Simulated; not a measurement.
# SbBa2O6Nd, BLYP: a self-consistent calculation at fixed positions

Program: an electronic-structure code (development build), plane waves with its own PAW datasets. The cell is strained, with displaced atoms. It was generated, and needn't be a real material.

## Input

Lengths are in Å, energies in eV and positions fractional. Keys for the starting density, mixing and convergence are left out.

```yaml
crystal:
  lattice:
    - [0.005945, 4.338559, 4.311032]
    - [4.354767, 0.002161, 4.314815]
    - [4.341812, 4.329388, 0.015116]
  atoms:
    - { symbol: Sb, position: [0.029686, 0.989758, 0.998169] }
    - { symbol: Ba, position: [0.245822, 0.276469, 0.23259] }
    - { symbol: Ba, position: [0.77225, 0.743652, 0.764555] }
    - { symbol: O, position: [0.744595, 0.253659, 0.224623] }
    - { symbol: O, position: [0.23547, 0.739471, 0.246231] }
    - { symbol: O, position: [0.28839, 0.727275, 0.733608] }
    - { symbol: O, position: [0.7881, 0.235432, 0.724877] }
    - { symbol: O, position: [0.239332, 0.263189, 0.742484] }
    - { symbol: O, position: [0.707525, 0.759679, 0.27651] }
    - { symbol: Nd, position: [0.497632, 0.500536, 0.497377] }
kpoints:
  mp_grid: { grid: [4, 4, 4], shift: [0.5, 0.5, 0.0] }
magnetization:
  spin_polarized: false
scf:
  occupations: { method: fermi_dirac, width: 0.1112 }
  lower_state_search: "off"
hamiltonian:
  pseudopotentials: { kind: paw }
  xc: blyp
basis:
  ecutwfc: 420
```

## Result

- Free energy: -29213.3455 eV per cell, -2921.3345 eV per atom (its zero depends on the PAW datasets)
- Energy extrapolated to zero smearing: -29213.1857 eV per cell
- Valence electrons: 85
- k-points at the start of the run: 32
- Spin: not polarised

Electrons near each atom are the smooth valence density's integral over a sphere (radii in Å: Sb 1.40, Ba 1.40, O 0.95, Nd 1.40). The spheres may overlap, only waves up to 11 Å⁻¹ are summed, and the values aren't ionic charges.

| Atom | Electrons |
|---|---|
| Sb 1 | 13.28 |
| Ba 2 | 7.34 |
| Ba 3 | 7.34 |
| O 4 | 5.65 |
| O 5 | 5.73 |
| O 6 | 5.70 |
| O 7 | 5.63 |
| O 8 | 5.70 |
| O 9 | 5.66 |
| Nd 10 | 12.18 |

Long-wave Fourier components of the smooth valence density, as its integral over the cell times exp(-iG·r), in electrons:

| h k l | d, Å | Re | Im |
|---|---|---|---|
| 1 1 1 | 5.006 | 2.32 | -1.21 |
| 0 1 0 | 5.003 | -0.67 | 0.79 |
| 1 0 0 | 4.997 | 1.66 | -2.44 |
| 0 0 1 | 4.983 | 1.24 | 0.03 |
| 0 1 1 | 4.345 | 19.7 | -0.03 |
| 1 0 1 | 4.333 | 19.6 | 0.20 |
| 1 1 0 | 4.305 | 19.8 | -1.29 |
| 1 -1 0 | 3.071 | 13.4 | 2.99 |
| 1 1 2 | 3.066 | 13.7 | -5.21 |
| 1 2 1 | 3.065 | 13.3 | -0.84 |
| 2 1 1 | 3.058 | 13.2 | -5.64 |
| 1 0 -1 | 3.052 | 13.6 | -3.61 |
| 0 1 -1 | 3.050 | 13.2 | -0.57 |
| 0 2 1 | 2.621 | 5.39 | 1.39 |

This state isn't known to be the ground state.
